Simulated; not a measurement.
# As2B3, PBE: a self-consistent calculation at fixed positions

Program: an electronic-structure code (development build), plane waves with its own PAW datasets. The cell is a crystal's, with a point defect. It was generated, and needn't be a real material.

## Input

Lengths are in Å, energies in eV and positions fractional. Keys for the starting density, mixing and convergence are left out.

```yaml
crystal:
  lattice:
    - [4.840315, 2.828472, -0.010711]
    - [-1.605048, 2.81394, -0.006201]
    - [-0.002402, -0.009016, 3.380854]
  atoms:
    - { symbol: As, position: [0.998318, 0.963561, 0.992956] }
    - { symbol: As, position: [0.493481, 0.486382, 0.972685] }
    - { symbol: B, position: [0.149261, 0.502126, 0.478114] }
    - { symbol: B, position: [0.338792, 0.939997, 0.490706] }
    - { symbol: B, position: [0.851553, 0.518177, 0.525713] }
kpoints:
  mp_grid: { grid: [3, 6, 5], shift: [0.5, 0.5, 0.5] }
magnetization:
  spin_polarized: false
scf:
  occupations: { method: fermi_dirac, width: 0.0123 }
  lower_state_search: "off"
hamiltonian:
  pseudopotentials: { kind: paw }
  xc: pbe
basis:
  ecutwfc: 420
```

## Result

- Free energy: -10174.3591 eV per cell, -2034.8718 eV per atom (its zero depends on the PAW datasets)
- Energy extrapolated to zero smearing: -10174.3585 eV per cell
- Valence electrons: 39
- k-points at the start of the run: 45
- Spin: not polarised

Electrons near each atom are the smooth valence density's integral over a sphere (radii in Å: As 1.40, B 1.15). The spheres may overlap, only waves up to 11 Å⁻¹ are summed, and the values aren't ionic charges.

| Atom | Electrons |
|---|---|
| As 1 | 14.07 |
| As 2 | 13.88 |
| B 3 | 3.06 |
| B 4 | 2.70 |
| B 5 | 2.71 |

Long-wave Fourier components of the smooth valence density, as its integral over the cell times exp(-iG·r), in electrons:

| h k l | d, Å | Re | Im |
|---|---|---|---|
| 1 0 0 | 5.606 | 1.57 | -2.38 |
| 0 0 1 | 3.381 | 16.5 | 2.25 |
| 0 1 0 | 3.239 | -1.82 | 2.24 |
| 1 0 -1 | 2.900 | -0.39 | 1.99 |
| 1 0 1 | 2.890 | -0.99 | -0.36 |
| 1 1 0 | 2.817 | 17.0 | 2.43 |
| 2 0 0 | 2.803 | 17.8 | 1.97 |
| 1 -1 0 | 2.792 | 16.5 | -3.24 |
| 0 1 -1 | 2.344 | 0.82 | 1.85 |
| 0 1 1 | 2.334 | 0.86 | -0.36 |
| 1 1 -1 | 2.170 | 16.1 | 1.62 |
| 2 0 -1 | 2.162 | 16.1 | -1.32 |
| 1 1 1 | 2.159 | 15.7 | 4.81 |
| 1 -1 1 | 2.154 | 16.5 | -0.01 |

This state isn't known to be the ground state.
